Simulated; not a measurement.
# Ho2Ni2Sb2, PBE +U: a self-consistent calculation at fixed positions

Program: an electronic-structure code (development build), plane waves with its own PAW datasets. The cell is strained, with displaced atoms. It was generated, and needn't be a real material.

## Input

Lengths are in Å, energies in eV and positions fractional. Keys for the starting density, mixing and convergence are left out.

```yaml
crystal:
  lattice:
    - [-3.07825, 0.003207, 3.069337]
    - [3.078319, -0.005732, 3.069406]
    - [-0.008939, 6.151258, -0.002525]
  atoms:
    - { symbol: Ho, position: [0.953199, 0.006902, 0.52131], spin: 4.0 }
    - { symbol: Ho, position: [0.496176, 0.543745, 0.028805], spin: -4.0 }
    - { symbol: Ni, position: [0.004329, 0.54472, 0.220186], spin: 2.0 }
    - { symbol: Ni, position: [0.492339, 0.986186, 0.799759], spin: -2.0 }
    - { symbol: Sb, position: [0.019696, 0.999213, 0.022437] }
    - { symbol: Sb, position: [0.50739, 0.475481, 0.510527] }
kpoints:
  mp_grid: { grid: [4, 4, 3], shift: [0.0, 0.0, 0.0] }
magnetization:
  spin_polarized: true
scf:
  occupations: { method: fermi_dirac }
hamiltonian:
  pseudopotentials: { kind: paw }
  xc: pbe
  hubbard:
    projectors: all-electron-ortho-atomic
    sites:
      - { species: Ho, l: f, u_eff: 5.37 }
      - { species: Ni, l: d, u_eff: 4.92 }
basis:
  ecutwfc: 420
```

## Result

- Free energy: -47284.8682 eV per cell, -7880.8114 eV per atom (its zero depends on the PAW datasets)
- Energy extrapolated to zero smearing: -47284.8560 eV per cell
- Valence electrons: 108
- k-points at the start of the run: 26
- Spin: collinear
- Total spin moment of the cell: about 0.0 μB

Electrons near each atom are the smooth valence density's integral over a sphere (radii in Å: Ho 1.40, Ni 1.38, Sb 1.40). The spheres may overlap, only waves up to 11 Å⁻¹ are summed, and the values aren't ionic charges. The spin moments are the program's own, from other spheres that don't overlap.

| Atom | Electrons | Spin moment, μB |
|---|---|---|
| Ho 1 | 18.94 | 4.01 |
| Ho 2 | 19.18 | -3.97 |
| Ni 3 | 18.24 | 0.00 |
| Ni 4 | 18.11 | 0.00 |
| Sb 5 | 13.51 | 0.00 |
| Sb 6 | 13.32 | -0.01 |

Long-wave Fourier components of the smooth valence density, as its integral over the cell times exp(-iG·r), in electrons:

| h k l | d, Å | Re | Im |
|---|---|---|---|
| 0 0 1 | 6.151 | 8.11 | -2.34 |
| 0 1 0 | 4.347 | 1.26 | 7.82 |
| 1 0 0 | 4.347 | -0.81 | 2.32 |
| 0 1 -1 | 3.554 | -10.7 | -23.1 |
| 1 0 1 | 3.553 | -11.1 | -32.7 |
| 1 0 -1 | 3.547 | -9.95 | 19.4 |
| 0 1 1 | 3.546 | -3.28 | 37.9 |
| 1 -1 0 | 3.078 | 16.5 | 2.58 |
| 0 0 2 | 3.076 | 19.5 | -9.12 |
| 1 1 0 | 3.069 | 17.4 | 2.25 |
| 1 -1 1 | 2.756 | -10.0 | -1.55 |
| 1 -1 -1 | 2.750 | -2.63 | 0.88 |
| 1 1 -1 | 2.747 | -11.0 | -6.52 |
| 1 1 1 | 2.745 | -2.06 | -9.07 |

This state isn't known to be the ground state. An open f shell has many self-consistent states, and a run often ends in a higher one.
